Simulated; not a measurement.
# Ti2Na2Sb2, ωPBEh: a self-consistent calculation at fixed positions

Program: an electronic-structure code (development build), plane waves with its own PAW datasets. The cell is a known structure type with other elements put in, at an estimated volume. It was generated, and needn't be a real material.

## Input

Lengths are in Å, energies in eV and positions fractional. Keys for the starting density, mixing and convergence are left out.

```yaml
crystal:
  lattice:
    - [4.483945, 0.0, 0.0]
    - [0.0, 4.483945, 0.0]
    - [0.0, 0.0, 7.564133]
  atoms:
    - { symbol: Ti, position: [0.75, 0.25, 0.5], spin: 1.0 }
    - { symbol: Ti, position: [0.25, 0.75, 0.5], spin: 1.0 }
    - { symbol: Na, position: [0.25, 0.25, 0.153] }
    - { symbol: Na, position: [0.75, 0.75, 0.847] }
    - { symbol: Sb, position: [0.25, 0.25, 0.721] }
    - { symbol: Sb, position: [0.75, 0.75, 0.279] }
kpoints:
  mp_grid: { grid: [4, 4, 3], shift: [0, 0, 0] }
magnetization:
  spin_polarized: true
scf:
  occupations: { method: gaussian, width: 0.0106 }
hamiltonian:
  pseudopotentials: { kind: paw }
  xc: wpbeh
basis:
  ecutwfc: 420
```

## Result

- Free energy: -20947.6779 eV per cell, -3491.2797 eV per atom (its zero depends on the PAW datasets)
- Energy extrapolated to zero smearing: -20947.6778 eV per cell
- Valence electrons: 72
- k-points at the start of the run: 12
- Spin: collinear
- Total spin moment of the cell: about 3.9 μB

Electrons near each atom are the smooth valence density's integral over a sphere (radii in Å: Ti 1.40, Na 1.40, Sb 1.40). The spheres may overlap, only waves up to 11 Å⁻¹ are summed, and the values aren't ionic charges. The spin moments are the program's own, from other spheres that don't overlap.

| Atom | Electrons | Spin moment, μB |
|---|---|---|
| Ti 1 | 10.76 | 1.41 |
| Ti 2 | 10.76 | 1.41 |
| Na 3 | 8.25 | 0.05 |
| Na 4 | 8.25 | 0.05 |
| Sb 5 | 13.32 | -0.05 |
| Sb 6 | 13.32 | -0.05 |

Long-wave Fourier components of the smooth valence density, as its integral over the cell times exp(-iG·r), in electrons:

| h k l | d, Å | Re | Im |
|---|---|---|---|
| 0 0 1 | 7.564 | -17.2 | 0.00 |
| 0 1 1 | 3.857 | 9.18 | 0.00 |
| 0 1 -1 | 3.857 | -9.18 | 0.00 |
| 1 0 1 | 3.857 | 9.18 | 0.00 |
| 1 0 -1 | 3.857 | -9.18 | 0.00 |
| 0 0 2 | 3.782 | -7.87 | 0.00 |
| 1 1 0 | 3.171 | -17.1 | 0.00 |
| 1 -1 0 | 3.171 | 17.1 | 0.00 |
| 1 1 1 | 2.924 | -18.6 | 0.00 |
| 1 1 -1 | 2.924 | -18.6 | 0.00 |
| 1 -1 1 | 2.924 | 18.6 | 0.00 |
| 1 -1 -1 | 2.924 | 18.6 | 0.00 |
| 0 1 2 | 2.891 | -18.4 | 0.00 |
| 0 1 -2 | 2.891 | 18.4 | 0.00 |

This state isn't known to be the ground state.
